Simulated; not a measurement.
# MoO3Bi, PBEsol: a self-consistent calculation at fixed positions

Program: an electronic-structure code (development build), plane waves with its own PAW datasets. The cell is a known structure type with other elements put in, at an estimated volume. It was generated, and needn't be a real material.

## Input

Lengths are in Å, energies in eV and positions fractional. Keys for the starting density, mixing and convergence are left out.

```yaml
crystal:
  lattice:
    - [4.22339399, 0.0, 0.0]
    - [0.0, 4.22339399, 0.0]
    - [0.0, 0.0, 4.22339399]
  atoms:
    - { symbol: Mo, position: [0.0, 0.0, 0.0], spin: 3.0 }
    - { symbol: O, position: [0.5, 0.0, 0.0] }
    - { symbol: O, position: [0.0, 0.5, 0.0] }
    - { symbol: O, position: [0.0, 0.0, 0.5] }
    - { symbol: Bi, position: [0.5, 0.5, 0.5] }
kpoints:
  mp_grid: { grid: [4, 4, 4], shift: [0.0, 0.0, 0.0] }
magnetization:
  spin_polarized: true
scf:
  occupations: { method: fermi_dirac, width: 0.0185 }
hamiltonian:
  pseudopotentials: { kind: paw }
  xc: pbesol
basis:
  ecutwfc: 420
```

## Result

- Free energy: -18819.5300 eV per cell, -3763.9060 eV per atom (its zero depends on the PAW datasets)
- Energy extrapolated to zero smearing: -18819.5284 eV per cell
- Valence electrons: 47
- k-points at the start of the run: 10
- Spin: collinear
- Total spin moment of the cell: about 1.5 μB

Electrons near each atom are the smooth valence density's integral over a sphere (radii in Å: Mo 1.40, O 0.95, Bi 1.40). The spheres may overlap, only waves up to 11 Å⁻¹ are summed, and the values aren't ionic charges. The spin moments are the program's own, from other spheres that don't overlap.

| Atom | Electrons | Spin moment, μB |
|---|---|---|
| Mo 1 | 12.60 | 0.81 |
| O 2 | 5.55 | 0.05 |
| O 3 | 5.55 | 0.05 |
| O 4 | 5.55 | 0.05 |
| Bi 5 | 12.41 | 0.05 |

Long-wave Fourier components of the smooth valence density, as its integral over the cell times exp(-iG·r), in electrons:

| h k l | d, Å | Re | Im |
|---|---|---|---|
| 0 0 1 | 4.223 | 4.77 | 0.00 |
| 0 1 0 | 4.223 | 4.77 | 0.00 |
| 1 0 0 | 4.223 | 4.77 | 0.00 |
| 0 1 1 | 2.986 | 10.8 | 0.00 |
| 0 1 -1 | 2.986 | 10.8 | 0.00 |
| 1 0 1 | 2.986 | 10.8 | 0.00 |
| 1 0 -1 | 2.986 | 10.8 | 0.00 |
| 1 1 0 | 2.986 | 10.8 | 0.00 |
| 1 -1 0 | 2.986 | 10.8 | 0.00 |
| 1 1 1 | 2.438 | -11.4 | 0.00 |
| 1 1 -1 | 2.438 | -11.4 | 0.00 |
| 1 -1 1 | 2.438 | -11.4 | 0.00 |
| 1 -1 -1 | 2.438 | -11.4 | 0.00 |
| 0 0 2 | 2.112 | 19.2 | 0.00 |

This state isn't known to be the ground state.
